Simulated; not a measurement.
# Yb2Si4Cr4, PBE +U: a self-consistent calculation at fixed positions

Program: an electronic-structure code (development build), plane waves with its own PAW datasets. The cell is a known structure type with other elements put in, at an estimated volume. It was generated, and needn't be a real material.

## Input

Lengths are in Å, energies in eV and positions fractional. Keys for the starting density, mixing and convergence are left out.

```yaml
crystal:
  lattice:
    - [3.93600744, 3.93600744, 0.0]
    - [5.90401066, 1.96800322, -4.99494013]
    - [1.96800322, 5.90401066, -4.99494013]
  atoms:
    - { symbol: Yb, position: [0.0, 0.0, 0.0], spin: 1.0 }
    - { symbol: Yb, position: [0.5, 0.5, 0.5], spin: -1.0 }
    - { symbol: Si, position: [0.245, 0.1275, 0.1275] }
    - { symbol: Si, position: [0.745, 0.6275, 0.6275] }
    - { symbol: Si, position: [0.255, 0.3725, 0.3725] }
    - { symbol: Si, position: [0.755, 0.8725, 0.8725] }
    - { symbol: Cr, position: [0.25, 0.0, 0.5], spin: 3.0 }
    - { symbol: Cr, position: [0.75, 0.5, 0.0], spin: -3.0 }
    - { symbol: Cr, position: [0.25, 0.5, 0.0], spin: 3.0 }
    - { symbol: Cr, position: [0.75, 0.0, 0.5], spin: -3.0 }
kpoints:
  mp_grid: { grid: [5, 4, 4], shift: [0.0, 0.0, 0.0] }
magnetization:
  spin_polarized: true
scf:
  occupations: { method: fermi_dirac }
hamiltonian:
  pseudopotentials: { kind: paw }
  xc: pbe
  hubbard:
    projectors: atomic
    sites:
      - { species: Cr, l: d, u_eff: 6.71 }
      - { species: Yb, l: f, u_eff: 7.06 }
basis:
  ecutwfc: 420
```

## Result

- Free energy: -43626.5000 eV per cell, -4362.6500 eV per atom (its zero depends on the PAW datasets)
- Energy extrapolated to zero smearing: -43626.4298 eV per cell
- Valence electrons: 120
- k-points at the start of the run: 42 (the crystal's symmetry wasn't imposed)
- Spin: collinear
- Total spin moment of the cell: about 0.0 μB

Electrons near each atom are the smooth valence density's integral over a sphere (radii in Å: Yb 1.40, Si 1.40, Cr 1.40). The spheres may overlap, only waves up to 11 Å⁻¹ are summed, and the values aren't ionic charges. The spin moments are the program's own, from other spheres that don't overlap.

| Atom | Electrons | Spin moment, μB |
|---|---|---|
| Yb 1 | 22.26 | 0.00 |
| Yb 2 | 22.26 | 0.00 |
| Si 3 | 3.91 | 0.00 |
| Si 4 | 3.91 | 0.00 |
| Si 5 | 3.91 | 0.00 |
| Si 6 | 3.91 | 0.00 |
| Cr 7 | 13.84 | -3.39 |
| Cr 8 | 13.84 | -3.39 |
| Cr 9 | 13.84 | 3.39 |
| Cr 10 | 13.84 | 3.39 |

Long-wave Fourier components of the smooth valence density, as its integral over the cell times exp(-iG·r), in electrons:

| h k l | d, Å | Re | Im |
|---|---|---|---|
| 0 1 1 | 4.995 | -6.92 | 0.00 |
| 1 0 1 | 3.662 | 31.8 | 0.00 |
| 1 1 0 | 3.662 | 31.8 | 0.00 |
| 1 1 2 | 3.662 | 31.8 | 0.00 |
| 1 2 1 | 3.662 | 31.8 | 0.00 |
| 0 1 -1 | 2.783 | -0.77 | 0.00 |
| 2 2 2 | 2.783 | -0.76 | 0.00 |
| 1 0 -1 | 2.542 | 31.5 | 0.00 |
| 1 -1 0 | 2.542 | 31.5 | 0.00 |
| 1 2 3 | 2.542 | 31.5 | 0.00 |
| 1 3 2 | 2.542 | 31.5 | 0.00 |
| 0 2 2 | 2.498 | 59.9 | 0.00 |
| 2 1 1 | 2.431 | 60.7 | 0.00 |
| 0 0 2 | 2.431 | 60.7 | 0.00 |

This state isn't known to be the ground state.
